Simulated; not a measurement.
# O7As2Mg2, PBE: a self-consistent calculation at fixed positions

Program: an electronic-structure code (development build), plane waves with its own PAW datasets. The cell is strained, with displaced atoms. It was generated, and needn't be a real material.

## Input

Lengths are in Å, energies in eV and positions fractional. Keys for the starting density, mixing and convergence are left out.

```yaml
crystal:
  lattice:
    - [3.353945, 4.292586, -0.016261]
    - [3.317825, -4.264631, 0.01993]
    - [1.15476, 0.024512, -4.642764]
  atoms:
    - { symbol: O, position: [0.400502, 0.064432, 0.324853] }
    - { symbol: O, position: [0.932155, 0.617467, 0.740535] }
    - { symbol: O, position: [0.604729, 0.930113, 0.72657] }
    - { symbol: O, position: [0.047783, 0.403334, 0.274347] }
    - { symbol: As, position: [0.252565, 0.223971, 0.113856] }
    - { symbol: As, position: [0.784622, 0.78292, 0.885309] }
    - { symbol: O, position: [0.407571, 0.389206, 0.779522] }
    - { symbol: O, position: [0.606889, 0.582187, 0.239247] }
    - { symbol: O, position: [0.000832, 0.978785, 0.999589] }
    - { symbol: Mg, position: [0.282499, 0.69282, 0.503725] }
    - { symbol: Mg, position: [0.69212, 0.288232, 0.509859] }
kpoints:
  mp_grid: { grid: [4, 4, 4], shift: [0.5, 0.0, 0.0] }
magnetization:
  spin_polarized: false
scf:
  occupations: { method: fermi_dirac }
  lower_state_search: "off"
hamiltonian:
  pseudopotentials: { kind: paw }
  xc: pbe
basis:
  ecutwfc: 420
```

## Result

- Free energy: -17532.5872 eV per cell, -1593.8716 eV per atom (its zero depends on the PAW datasets)
- Energy extrapolated to zero smearing: -17532.5872 eV per cell
- Valence electrons: 92
- k-points at the start of the run: 32
- Spin: not polarised

Electrons near each atom are the smooth valence density's integral over a sphere (radii in Å: O 0.95, As 1.40, Mg 1.40). The spheres may overlap, only waves up to 11 Å⁻¹ are summed, and the values aren't ionic charges.

| Atom | Electrons |
|---|---|
| O 1 | 5.84 |
| O 2 | 6.07 |
| O 3 | 5.90 |
| O 4 | 5.71 |
| As 5 | 15.99 |
| As 6 | 17.82 |
| O 7 | 5.79 |
| O 8 | 5.70 |
| O 9 | 5.97 |
| Mg 10 | 9.32 |
| Mg 11 | 9.58 |

Long-wave Fourier components of the smooth valence density, as the integral over the cell of the density times exp(-iG·r), in electrons:

| h k l | d, Å | Re | Im |
|---|---|---|---|
| 1 0 0 | 5.179 | -4.25 | 0.58 |
| 0 1 0 | 5.148 | -2.66 | 0.28 |
| 0 0 1 | 4.643 | 4.05 | 1.23 |
| 1 -1 0 | 4.278 | 15.0 | -5.14 |
| 1 0 1 | 3.857 | -6.64 | 1.66 |
| 0 1 1 | 3.820 | -8.85 | 2.83 |
| 1 1 0 | 3.238 | -15.5 | 5.51 |
| 0 1 -1 | 3.167 | 25.8 | -0.25 |
| 1 0 -1 | 3.160 | 27.0 | -0.05 |
| 1 -1 1 | 3.160 | 33.9 | -0.47 |
| 1 -1 -1 | 3.133 | 35.4 | -1.69 |
| 1 1 1 | 3.019 | -36.4 | 1.65 |
| 2 -1 0 | 2.616 | 5.56 | 1.27 |
| 1 -2 0 | 2.604 | 10.5 | -0.46 |

This state isn't known to be the ground state.
